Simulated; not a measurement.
# Al2W2O8C, PBE: a self-consistent calculation at fixed positions

Program: an electronic-structure code (development build), plane waves with its own PAW datasets. The cell is a crystal's, with a point defect. It was generated, and needn't be a real material.

## Input

Lengths are in Å, energies in eV and positions fractional. Keys for the starting density, mixing and convergence are left out.

```yaml
crystal:
  lattice:
    - [4.682858, 2.886574, -0.038996]
    - [4.717509, -2.941657, -0.017358]
    - [0.216275, 0.016107, -4.650976]
  atoms:
    - { symbol: Al, position: [0.225216, 0.279279, 0.529768] }
    - { symbol: Al, position: [0.739444, 0.714448, 0.481325] }
    - { symbol: W, position: [0.752841, 0.240506, 0.94642] }
    - { symbol: W, position: [0.215268, 0.78936, 0.981565] }
    - { symbol: O, position: [0.400778, 0.93769, 0.676749] }
    - { symbol: O, position: [0.068308, 0.596585, 0.293067] }
    - { symbol: O, position: [0.610297, 0.090239, 0.28871] }
    - { symbol: O, position: [0.89353, 0.392547, 0.689448] }
    - { symbol: O, position: [0.138001, 0.092914, 0.216349] }
    - { symbol: O, position: [0.90455, 0.894409, 0.75109] }
    - { symbol: O, position: [0.415927, 0.396673, 0.772727] }
    - { symbol: O, position: [0.583976, 0.587034, 0.20802] }
    - { symbol: C, position: [0.544956, 0.484149, 0.532593] }
kpoints:
  mp_grid: { grid: [4, 4, 4], shift: [0.0, 0.5, 0.0] }
magnetization:
  spin_polarized: false
scf:
  occupations: { method: fermi_dirac, width: 0.0251 }
  lower_state_search: "off"
hamiltonian:
  pseudopotentials: { kind: paw }
  xc: pbe
basis:
  ecutwfc: 420
```

## Result

- Free energy: -26630.8123 eV per cell, -2048.5240 eV per atom (its zero depends on the PAW datasets)
- Energy extrapolated to zero smearing: -26630.8066 eV per cell
- Valence electrons: 86
- k-points at the start of the run: 32
- Spin: not polarised

Electrons near each atom are the smooth valence density's integral over a sphere (radii in Å: Al 1.40, W 1.40, O 0.95, C 1.06). The spheres may overlap, only waves up to 11 Å⁻¹ are summed, and the values aren't ionic charges.

| Atom | Electrons |
|---|---|
| Al 1 | 3.83 |
| Al 2 | 3.86 |
| W 3 | 13.51 |
| W 4 | 12.92 |
| O 5 | 5.81 |
| O 6 | 5.80 |
| O 7 | 5.67 |
| O 8 | 6.02 |
| O 9 | 5.71 |
| O 10 | 5.82 |
| O 11 | 5.99 |
| O 12 | 5.81 |
| C 13 | 4.04 |

Long-wave Fourier components of the smooth valence density, as its integral over the cell times exp(-iG·r), in electrons:

| h k l | d, Å | Re | Im |
|---|---|---|---|
| 0 1 0 | 4.978 | 0.55 | -1.83 |
| 1 0 0 | 4.925 | -1.09 | 1.53 |
| 1 1 0 | 4.694 | 19.2 | -0.91 |
| 0 0 1 | 4.649 | 10.3 | 4.76 |
| 1 0 1 | 3.439 | 0.82 | -1.56 |
| 0 1 1 | 3.435 | 6.94 | 0.55 |
| 1 1 1 | 3.393 | 17.2 | 5.81 |
| 0 1 -1 | 3.362 | 1.02 | -0.23 |
| 1 0 -1 | 3.325 | 5.74 | -1.31 |
| 1 1 -1 | 3.220 | 18.3 | -4.29 |
| 1 -1 0 | 2.914 | -10.6 | -6.49 |
| 1 2 0 | 2.771 | -2.98 | -0.07 |
| 2 1 0 | 2.743 | -4.42 | 3.01 |
| 0 2 0 | 2.489 | 2.71 | 2.04 |

This state isn't known to be the ground state.
